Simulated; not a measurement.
# Te4Sn4, r2SCAN: a self-consistent calculation at fixed positions

Program: an electronic-structure code (development build), plane waves with its own PAW datasets. The cell is strained, with displaced atoms. It was generated, and needn't be a real material.

## Input

Lengths are in Å, energies in eV and positions fractional. Keys for the starting density, mixing and convergence are left out.

```yaml
crystal:
  lattice:
    - [-6.266765, 3.081159, 3.106079]
    - [3.149225, -3.201417, 6.364101]
    - [3.190681, 3.211461, -0.015706]
  atoms:
    - { symbol: Te, position: [0.250012, 0.380537, 0.119137] }
    - { symbol: Te, position: [0.237371, 0.889531, 0.640323] }
    - { symbol: Te, position: [0.749918, 0.126435, 0.393964] }
    - { symbol: Te, position: [0.760919, 0.638041, 0.88805] }
    - { symbol: Sn, position: [0.007386, 0.991671, 0.004659] }
    - { symbol: Sn, position: [0.00962, 0.524048, 0.510464] }
    - { symbol: Sn, position: [0.486073, 0.752392, 0.235626] }
    - { symbol: Sn, position: [0.483812, 0.237003, 0.722407] }
kpoints:
  mp_grid: { grid: [3, 3, 4], shift: [0.5, 0.0, 0.5] }
magnetization:
  spin_polarized: false
scf:
  occupations: { method: fermi_dirac }
  lower_state_search: "off"
hamiltonian:
  pseudopotentials: { kind: paw }
  xc: r2scan
basis:
  ecutwfc: 500
```

## Result

- Free energy: -52135.6478 eV per cell, -6516.9560 eV per atom (its zero depends on the PAW datasets)
- Energy extrapolated to zero smearing: -52135.6410 eV per cell
- Valence electrons: 120
- k-points at the start of the run: 18
- Spin: not polarised

Electrons near each atom are the smooth valence density's integral over a sphere (radii in Å: Te 1.40, Sn 1.40). The spheres may overlap, only waves up to 11 Å⁻¹ are summed, and the values aren't ionic charges.

| Atom | Electrons |
|---|---|
| Te 1 | 14.11 |
| Te 2 | 14.17 |
| Te 3 | 14.08 |
| Te 4 | 14.10 |
| Sn 5 | 12.09 |
| Sn 6 | 12.04 |
| Sn 7 | 12.02 |
| Sn 8 | 12.05 |

Long-wave Fourier components of the smooth valence density, as its integral over the cell times exp(-iG·r), in electrons:

| h k l | d, Å | Re | Im |
|---|---|---|---|
| 0 1 0 | 7.668 | 2.65 | 2.63 |
| 1 0 0 | 7.193 | 2.19 | -3.58 |
| 1 -1 0 | 5.777 | 0.52 | -3.33 |
| 1 1 0 | 4.839 | -1.91 | 3.81 |
| 0 0 1 | 4.320 | 0.08 | 1.68 |
| 1 0 -1 | 4.316 | 0.02 | -3.04 |
| 0 1 -1 | 3.866 | -1.97 | 1.82 |
| 1 -1 -1 | 3.834 | -0.45 | 1.91 |
| 0 2 0 | 3.834 | 0.44 | -3.18 |
| 1 1 -1 | 3.692 | -6.23 | -1.71 |
| 0 1 1 | 3.668 | -6.37 | 6.46 |
| 1 -2 0 | 3.661 | -6.23 | -3.47 |
| 2 0 0 | 3.596 | -6.31 | 1.27 |
| 2 -1 0 | 3.501 | -0.34 | -3.83 |

This state isn't known to be the ground state.
